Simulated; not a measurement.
# Bi4Pr2Au2, PBE: a self-consistent calculation at fixed positions

Program: an electronic-structure code (development build), plane waves with its own PAW datasets. The cell matches entry 1561801 of the Crystallography Open Database, at 1.008 times its volume per atom.

## Input

Lengths are in Å, energies in eV and positions fractional. Keys for the starting density, mixing and convergence are left out.

```yaml
crystal:
  lattice:
    - [4.63297927, 0.0, 0.0]
    - [0.0, 4.63297927, 0.0]
    - [0.0, 0.0, 9.88882282]
  atoms:
    - { symbol: Bi, position: [0.25, 0.25, 0.81824] }
    - { symbol: Bi, position: [0.75, 0.75, 0.18176] }
    - { symbol: Pr, position: [0.75, 0.75, 0.7625] }
    - { symbol: Pr, position: [0.25, 0.25, 0.2375] }
    - { symbol: Bi, position: [0.75, 0.25, 0.5] }
    - { symbol: Bi, position: [0.25, 0.75, 0.5] }
    - { symbol: Au, position: [0.75, 0.25, 0.0] }
    - { symbol: Au, position: [0.25, 0.75, 0.0] }
kpoints:
  mp_grid: { grid: [4, 4, 2], shift: [0.0, 0.0, 0.5] }
magnetization:
  spin_polarized: true
scf:
  occupations: { method: fermi_dirac, width: 0.1153 }
hamiltonian:
  pseudopotentials: { kind: paw }
  xc: pbe
basis:
  ecutwfc: 420
```

## Result

- Free energy: -89758.8464 eV per cell, -11219.8558 eV per atom (its zero depends on the PAW datasets)
- Energy extrapolated to zero smearing: -89758.5983 eV per cell
- Valence electrons: 124
- k-points at the start of the run: 16 (the crystal's symmetry wasn't imposed)
- Spin: collinear
- Total spin moment of the cell: about 0.0 μB

Electrons near each atom are the smooth valence density's integral over a sphere (radii in Å: Bi 1.40, Pr 1.40, Au 1.40). The spheres may overlap, only waves up to 11 Å⁻¹ are summed, and the values aren't ionic charges. The spin moments are the program's own, from other spheres that don't overlap.

| Atom | Electrons | Spin moment, μB |
|---|---|---|
| Bi 1 | 12.93 | 0.01 |
| Bi 2 | 12.93 | -0.01 |
| Pr 3 | 10.43 | -2.18 |
| Pr 4 | 10.43 | 2.18 |
| Bi 5 | 12.86 | 0.01 |
| Bi 6 | 12.86 | -0.01 |
| Au 7 | 17.88 | 0.00 |
| Au 8 | 17.88 | 0.00 |

Long-wave Fourier components of the smooth valence density, as its integral over the cell times exp(-iG·r), in electrons:

| h k l | d, Å | Re | Im |
|---|---|---|---|
| 0 0 1 | 9.889 | 21.7 | 0.00 |
| 0 0 2 | 4.944 | 21.4 | 0.00 |
| 0 1 1 | 4.195 | 2.94 | 0.00 |
| 0 1 -1 | 4.195 | -2.94 | 0.00 |
| 1 0 1 | 4.195 | 2.94 | 0.00 |
| 1 0 -1 | 4.195 | -2.94 | 0.00 |
| 0 1 2 | 3.381 | 11.4 | 0.00 |
| 0 1 -2 | 3.381 | -11.4 | 0.00 |
| 1 0 2 | 3.381 | 11.4 | 0.00 |
| 1 0 -2 | 3.381 | -11.4 | 0.00 |
| 0 0 3 | 3.296 | -11.7 | 0.00 |
| 1 1 0 | 3.276 | 12.7 | 0.00 |
| 1 -1 0 | 3.276 | -12.7 | 0.00 |
| 1 1 1 | 3.110 | 0.06 | 0.00 |

This state isn't known to be the ground state. An open f shell has many self-consistent states, and a run often ends in a higher one.
